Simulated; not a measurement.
# Hg2Cl8CoRb2, revPBE: a self-consistent calculation at fixed positions

Program: an electronic-structure code (development build), plane waves with its own PAW datasets. The cell is a known structure type with other elements put in, at an estimated volume. It was generated, and needn't be a real material.

## Input

Lengths are in Å, energies in eV and positions fractional. Keys for the starting density, mixing and convergence are left out.

```yaml
crystal:
  lattice:
    - [5.65779333, 3.36989703, 0.0]
    - [5.65779333, -3.36989703, 0.0]
    - [3.31813611, 0.0, -9.13634433]
  atoms:
    - { symbol: Hg, position: [0.1336, 0.1336, 0.6018] }
    - { symbol: Hg, position: [0.8664, 0.8664, 0.3982] }
    - { symbol: Cl, position: [0.9191, 0.9191, 0.691] }
    - { symbol: Cl, position: [0.0809, 0.0809, 0.309] }
    - { symbol: Cl, position: [0.8981, 0.3693, 0.865] }
    - { symbol: Cl, position: [0.6307, 0.1019, 0.135] }
    - { symbol: Cl, position: [0.1019, 0.6307, 0.135] }
    - { symbol: Cl, position: [0.3693, 0.8981, 0.865] }
    - { symbol: Co, position: [0.0, 0.0, 0.0] }
    - { symbol: Rb, position: [0.3732, 0.3732, 0.8335] }
    - { symbol: Rb, position: [0.6268, 0.6268, 0.1665] }
    - { symbol: Cl, position: [0.3472, 0.3472, 0.499] }
    - { symbol: Cl, position: [0.6528, 0.6528, 0.501] }
kpoints:
  mp_grid: { grid: [3, 3, 2], shift: [0.5, 0.5, 0.0] }
magnetization:
  spin_polarized: false
scf:
  occupations: { method: fermi_dirac }
  lower_state_search: "off"
hamiltonian:
  pseudopotentials: { kind: paw }
  xc: revpbe
basis:
  ecutwfc: 420
```

## Result

- Free energy: -47991.4246 eV per cell, -3691.6480 eV per atom (its zero depends on the PAW datasets)
- Energy extrapolated to zero smearing: -47991.2866 eV per cell
- Valence electrons: 131
- k-points at the start of the run: 8
- Spin: not polarised

Electrons near each atom are the smooth valence density's integral over a sphere (radii in Å: Hg 1.40, Cl 1.28, Co 1.39, Rb 1.40). The spheres may overlap, only waves up to 11 Å⁻¹ are summed, and the values aren't ionic charges.

| Atom | Electrons |
|---|---|
| Hg 1 | 18.64 |
| Hg 2 | 18.64 |
| Cl 3 | 6.27 |
| Cl 4 | 6.27 |
| Cl 5 | 6.25 |
| Cl 6 | 6.25 |
| Cl 7 | 6.25 |
| Cl 8 | 6.25 |
| Co 9 | 16.55 |
| Rb 10 | 7.48 |
| Rb 11 | 7.48 |
| Cl 12 | 6.27 |
| Cl 13 | 6.27 |

Long-wave Fourier components of the smooth valence density, as its integral over the cell times exp(-iG·r), in electrons:

| h k l | d, Å | Re | Im |
|---|---|---|---|
| 0 0 1 | 9.136 | -6.20 | 0.00 |
| 0 1 0 | 5.693 | 33.5 | 0.00 |
| 1 0 0 | 5.693 | 33.5 | 0.00 |
| 1 1 1 | 5.481 | 34.7 | 0.00 |
| 1 1 0 | 5.318 | 10.8 | 0.00 |
| 0 1 1 | 5.285 | 15.4 | 0.00 |
| 1 0 1 | 5.285 | 15.4 | 0.00 |
| 0 0 2 | 4.568 | 17.8 | 0.00 |
| 0 1 -1 | 4.478 | -21.1 | 0.00 |
| 1 0 -1 | 4.478 | -21.1 | 0.00 |
| 1 1 2 | 4.257 | -7.57 | 0.00 |
| 1 1 -1 | 4.036 | 1.67 | 0.00 |
| 0 1 2 | 3.931 | 2.07 | 0.00 |
| 1 0 2 | 3.931 | 2.07 | 0.00 |

This state isn't known to be the ground state.
